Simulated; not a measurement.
# Cd2H4O4, PBE: a self-consistent calculation at fixed positions

Program: an electronic-structure code (development build), plane waves with its own PAW datasets. The cell is disordered. It was generated, and needn't be a real material.

## Input

Lengths are in Å, energies in eV and positions fractional. Keys for the starting density, mixing and convergence are left out.

```yaml
crystal:
  lattice:
    - [4.719955, 0.324553, 0.067532]
    - [-0.06601, 4.935502, 0.809433]
    - [0.822011, -0.054822, 4.703296]
  atoms:
    - { symbol: Cd, position: [0.65303, 0.511794, 0.41967] }
    - { symbol: Cd, position: [0.381306, 0.877985, 0.907109] }
    - { symbol: H, position: [0.85012, 0.823484, 0.008423] }
    - { symbol: H, position: [0.140943, 0.518886, 0.21564] }
    - { symbol: H, position: [0.015636, 0.16106, 0.123485] }
    - { symbol: O, position: [0.259332, 0.194633, 0.348224] }
    - { symbol: O, position: [0.876833, 0.419423, 0.892366] }
    - { symbol: O, position: [0.676474, 0.031728, 0.268567] }
    - { symbol: H, position: [0.169331, 0.858285, 0.468789] }
    - { symbol: O, position: [0.300597, 0.37967, 0.90954] }
kpoints:
  mp_grid: { grid: [4, 4, 4], shift: [0.5, 0.0, 0.0] }
magnetization:
  spin_polarized: false
scf:
  occupations: { method: fermi_dirac }
  lower_state_search: "off"
hamiltonian:
  pseudopotentials: { kind: paw }
  xc: pbe
basis:
  ecutwfc: 420
```

## Result

- Free energy: -18824.9236 eV per cell, -1882.4924 eV per atom (its zero depends on the PAW datasets)
- Energy extrapolated to zero smearing: -18824.8677 eV per cell
- Valence electrons: 68
- k-points at the start of the run: 32
- Spin: not polarised

Electrons near each atom are the smooth valence density's integral over a sphere (radii in Å: Cd 1.40, H 0.66, O 0.95). The spheres may overlap, only waves up to 11 Å⁻¹ are summed, and the values aren't ionic charges.

| Atom | Electrons |
|---|---|
| Cd 1 | 18.41 |
| Cd 2 | 18.44 |
| H 3 | 0.45 |
| H 4 | 0.46 |
| H 5 | 0.40 |
| O 6 | 5.31 |
| O 7 | 5.29 |
| O 8 | 5.34 |
| H 9 | 0.45 |
| O 10 | 5.33 |

Long-wave Fourier components of the smooth valence density, as its integral over the cell times exp(-iG·r), in electrons:

| h k l | d, Å | Re | Im |
|---|---|---|---|
| 0 1 0 | 4.946 | -5.74 | 1.29 |
| 1 0 0 | 4.648 | -20.0 | -0.18 |
| 0 0 1 | 4.648 | 4.89 | -3.73 |
| 0 1 1 | 3.647 | 7.52 | 8.24 |
| 1 0 1 | 3.627 | 12.4 | -16.1 |
| 1 1 0 | 3.440 | -2.27 | -23.6 |
| 1 -1 0 | 3.336 | -3.98 | -7.73 |
| 0 1 -1 | 3.175 | 19.4 | 2.67 |
| 1 1 1 | 3.128 | -1.70 | -1.33 |
| 1 0 -1 | 3.027 | -10.0 | -16.4 |
| 1 -1 1 | 2.757 | -21.6 | -0.98 |
| 1 -1 -1 | 2.666 | -15.5 | 21.9 |
| 1 1 -1 | 2.505 | -11.2 | 0.48 |
| 0 2 0 | 2.473 | 14.6 | 13.2 |

This state isn't known to be the ground state.
